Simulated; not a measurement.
# HoBiAu, RPBE: a self-consistent calculation at fixed positions

Program: an electronic-structure code (development build), plane waves with its own PAW datasets. The cell is a known structure type with other elements put in, then strained and with its atoms displaced. It was generated, and needn't be a real material.

## Input

Lengths are in Å, energies in eV and positions fractional. Keys for the starting density, mixing and convergence are left out.

```yaml
crystal:
  lattice:
    - [-0.077706, 3.433211, 3.517292]
    - [3.323113, -0.002692, 3.442278]
    - [3.394211, 3.429294, -0.07379]
  atoms:
    - { symbol: Ho, position: [0.203897, 0.264233, 0.234393] }
    - { symbol: Bi, position: [0.537491, 0.514563, 0.445465] }
    - { symbol: Au, position: [0.980336, 0.089409, 0.872004] }
kpoints:
  mp_grid: { grid: [5, 5, 5], shift: [0.0, 0.0, 0.0] }
magnetization:
  spin_polarized: false
scf:
  occupations: { method: fermi_dirac }
  lower_state_search: "off"
hamiltonian:
  pseudopotentials: { kind: paw }
  xc: rpbe
basis:
  ecutwfc: 420
```

## Result

- Free energy: -36904.2561 eV per cell, -12301.4187 eV per atom (its zero depends on the PAW datasets)
- Energy extrapolated to zero smearing: -36903.9204 eV per cell
- Valence electrons: 55
- k-points at the start of the run: 63
- Spin: not polarised

Electrons near each atom are the smooth valence density's integral over a sphere (radii in Å: Ho 1.40, Bi 1.40, Au 1.40). The spheres may overlap, only waves up to 11 Å⁻¹ are summed, and the values aren't ionic charges.

| Atom | Electrons |
|---|---|
| Ho 1 | 19.18 |
| Bi 2 | 13.02 |
| Au 3 | 17.87 |

Long-wave Fourier components of the smooth valence density, as its integral over the cell times exp(-iG·r), in electrons:

| h k l | d, Å | Re | Im |
|---|---|---|---|
| 1 0 0 | 4.041 | 8.93 | -11.2 |
| 0 0 1 | 4.034 | 1.83 | -8.98 |
| 0 1 0 | 3.926 | 0.58 | -22.4 |
| 1 1 1 | 3.922 | -1.48 | 20.0 |
| 1 1 0 | 3.514 | 6.04 | -11.6 |
| 1 0 1 | 3.433 | 3.11 | 5.83 |
| 0 1 1 | 3.395 | 6.53 | 5.25 |
| 1 0 -1 | 2.496 | 24.3 | -7.28 |
| 2 1 1 | 2.456 | 24.0 | 9.60 |
| 0 1 -1 | 2.455 | 18.9 | -14.1 |
| 1 -1 0 | 2.416 | 23.7 | 9.30 |
| 1 1 2 | 2.412 | 19.8 | 15.1 |
| 1 2 1 | 2.391 | 26.1 | 0.13 |
| 2 1 0 | 2.134 | -1.46 | 9.08 |

This state isn't known to be the ground state.
